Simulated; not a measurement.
# Cs3GaF6Ca3SnO, a composed functional: a self-consistent calculation at fixed positions

Program: an electronic-structure code (development build), plane waves with its own PAW datasets. The cell is a stack of two films. It was generated, and needn't be a real material.

## Input

Lengths are in Å, energies in eV and positions fractional. Keys for the starting density, mixing and convergence are left out.

```yaml
crystal:
  lattice:
    - [6.71378, -0.024687, 0.034583]
    - [3.378269, -5.987756, 0.050539]
    - [0.045438, -0.050443, 8.963484]
  atoms:
    - { symbol: Cs, position: [0.026949, 0.031733, 0.573351] }
    - { symbol: Cs, position: [0.665205, 0.688552, 0.289642] }
    - { symbol: Cs, position: [0.323686, 0.376951, 0.442571] }
    - { symbol: Ga, position: [0.983611, 0.045459, 0.134337] }
    - { symbol: F, position: [0.105954, 0.78272, 0.251673] }
    - { symbol: F, position: [0.741739, 0.168595, 0.257354] }
    - { symbol: F, position: [0.866579, 0.29739, 0.00591] }
    - { symbol: F, position: [0.248052, 0.921932, 0.025864] }
    - { symbol: F, position: [0.147228, 0.150353, 0.252848] }
    - { symbol: F, position: [0.872203, 0.88562, 0.020892] }
    - { symbol: Ca, position: [0.500206, 0.059783, 0.875463] }
    - { symbol: Ca, position: [0.503353, 0.552015, 0.874649] }
    - { symbol: Ca, position: [0.982876, 0.578291, 0.869331] }
    - { symbol: Sn, position: [0.989928, 0.061323, 0.896151] }
    - { symbol: O, position: [0.664914, 0.73282, 0.71026] }
kpoints:
  mp_grid: { grid: [3, 3, 2], shift: [0.5, 0.5, 0.0] }
magnetization:
  spin_polarized: false
scf:
  occupations: { method: fermi_dirac, width: 0.0498 }
  lower_state_search: "off"
hamiltonian:
  pseudopotentials: { kind: paw }
  xc: { exchange: r2scan, correlation: pbe }
basis:
  ecutwfc: 500
```

## Result

- Free energy: -37776.9253 eV per cell, -2518.4617 eV per atom (its zero depends on the PAW datasets)
- Energy extrapolated to zero smearing: -37776.9008 eV per cell
- Valence electrons: 132
- k-points at the start of the run: 10
- Spin: not polarised

Electrons near each atom are the smooth valence density's integral over a sphere (radii in Å: Cs 1.40, Ga 1.40, F 0.96, Ca 1.40, Sn 1.40, O 0.95). The spheres may overlap, only waves up to 11 Å⁻¹ are summed, and the values aren't ionic charges.

| Atom | Electrons |
|---|---|
| Cs 1 | 6.77 |
| Cs 2 | 6.69 |
| Cs 3 | 6.70 |
| Ga 4 | 14.11 |
| F 5 | 6.78 |
| F 6 | 6.80 |
| F 7 | 7.00 |
| F 8 | 6.91 |
| F 9 | 6.76 |
| F 10 | 6.85 |
| Ca 11 | 8.43 |
| Ca 12 | 8.43 |
| Ca 13 | 8.49 |
| Sn 14 | 13.68 |
| O 15 | 5.55 |

Long-wave Fourier components of the smooth valence density, as its integral over the cell times exp(-iG·r), in electrons:

| h k l | d, Å | Re | Im |
|---|---|---|---|
| 0 0 1 | 8.963 | 39.8 | -5.15 |
| 0 1 0 | 5.975 | 30.7 | -1.94 |
| 1 1 0 | 5.871 | 26.2 | -10.4 |
| 1 0 0 | 5.835 | 30.2 | 6.65 |
| 0 1 1 | 4.997 | 11.1 | -10.8 |
| 0 1 -1 | 4.946 | 25.1 | 11.0 |
| 1 1 1 | 4.944 | 17.1 | -21.7 |
| 1 0 1 | 4.898 | 13.0 | -4.73 |
| 1 0 -1 | 4.883 | 22.3 | 20.4 |
| 1 1 -1 | 4.879 | 14.4 | 6.14 |
| 0 0 2 | 4.481 | -3.04 | 17.8 |
| 0 1 2 | 3.604 | 5.43 | -20.4 |
| 1 1 2 | 3.587 | 0.76 | -9.06 |
| 0 1 -2 | 3.566 | 1.41 | 8.17 |

This state isn't known to be the ground state.
